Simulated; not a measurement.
# K4Ho4S8, PBE: a self-consistent calculation at fixed positions

Program: an electronic-structure code (development build), plane waves with its own PAW datasets. The cell is strained, with displaced atoms. It was generated, and needn't be a real material.

## Input

Lengths are in Å, energies in eV and positions fractional. Keys for the starting density, mixing and convergence are left out.

```yaml
crystal:
  lattice:
    - [5.924072, 3.476225, -0.020067]
    - [-3.919472, 6.900647, 0.022909]
    - [1.946026, 1.166247, 7.173194]
  atoms:
    - { symbol: K, position: [0.006379, 0.994249, 0.989423] }
    - { symbol: K, position: [0.018337, 0.494602, 0.991823] }
    - { symbol: K, position: [0.505716, 0.265863, 0.989488] }
    - { symbol: K, position: [0.488772, 0.768669, 0.996303] }
    - { symbol: Ho, position: [0.977365, 0.243043, 0.502207] }
    - { symbol: Ho, position: [0.98777, 0.749768, 0.506862] }
    - { symbol: Ho, position: [0.501746, 0.01356, 0.517128] }
    - { symbol: Ho, position: [0.508797, 0.515229, 0.492414] }
    - { symbol: S, position: [0.254464, 0.243916, 0.704496] }
    - { symbol: S, position: [0.294625, 0.739583, 0.699583] }
    - { symbol: S, position: [0.771389, 0.004354, 0.705538] }
    - { symbol: S, position: [0.759963, 0.496241, 0.691476] }
    - { symbol: S, position: [0.231588, 0.999883, 0.305065] }
    - { symbol: S, position: [0.21013, 0.507886, 0.310522] }
    - { symbol: S, position: [0.724921, 0.233029, 0.311749] }
    - { symbol: S, position: [0.733968, 0.7561, 0.306852] }
kpoints:
  mp_grid: { grid: [3, 3, 3], shift: [0.0, 0.0, 0.5] }
magnetization:
  spin_polarized: false
scf:
  occupations: { method: fermi_dirac }
  lower_state_search: "off"
hamiltonian:
  pseudopotentials: { kind: paw }
  xc: pbe
basis:
  ecutwfc: 420
```

## Result

- Free energy: -58661.7806 eV per cell, -3666.3613 eV per atom (its zero depends on the PAW datasets)
- Energy extrapolated to zero smearing: -58660.4663 eV per cell
- Valence electrons: 168
- k-points at the start of the run: 14
- Spin: not polarised

Electrons near each atom are the smooth valence density's integral over a sphere (radii in Å: K 1.40, Ho 1.40, S 1.32). The spheres may overlap, only waves up to 11 Å⁻¹ are summed, and the values aren't ionic charges.

| Atom | Electrons |
|---|---|
| K 1 | 7.88 |
| K 2 | 7.87 |
| K 3 | 7.87 |
| K 4 | 7.89 |
| Ho 5 | 19.03 |
| Ho 6 | 18.99 |
| Ho 7 | 19.03 |
| Ho 8 | 19.02 |
| S 9 | 5.38 |
| S 10 | 5.42 |
| S 11 | 5.47 |
| S 12 | 5.44 |
| S 13 | 5.35 |
| S 14 | 5.38 |
| S 15 | 5.45 |
| S 16 | 5.42 |

Long-wave Fourier components of the smooth valence density, as the integral over the cell of the density times exp(-iG·r), in electrons:

| h k l | d, Å | Re | Im |
|---|---|---|---|
| 0 1 0 | 7.935 | 1.65 | 0.23 |
| 0 0 1 | 7.180 | -58.8 | 4.22 |
| 1 0 0 | 6.555 | -0.26 | 4.05 |
| 1 0 1 | 5.775 | 0.05 | -7.83 |
| 0 1 1 | 5.340 | 0.43 | 1.91 |
| 0 1 -1 | 5.309 | -0.85 | -2.30 |
| 1 1 0 | 5.083 | 2.30 | -0.47 |
| 1 -1 0 | 5.025 | -1.68 | 1.30 |
| 1 1 1 | 4.703 | -0.82 | -0.14 |
| 1 -1 1 | 4.636 | -0.17 | -0.59 |
| 1 0 -1 | 4.250 | 0.06 | -5.50 |
| 0 2 0 | 3.968 | -0.08 | -5.40 |
| 1 1 -1 | 3.753 | -1.55 | 2.72 |
| 1 -1 -1 | 3.740 | 0.10 | 2.04 |

This state isn't known to be the ground state. Spin polarisation was switched off, and a magnetic state may lie much lower.
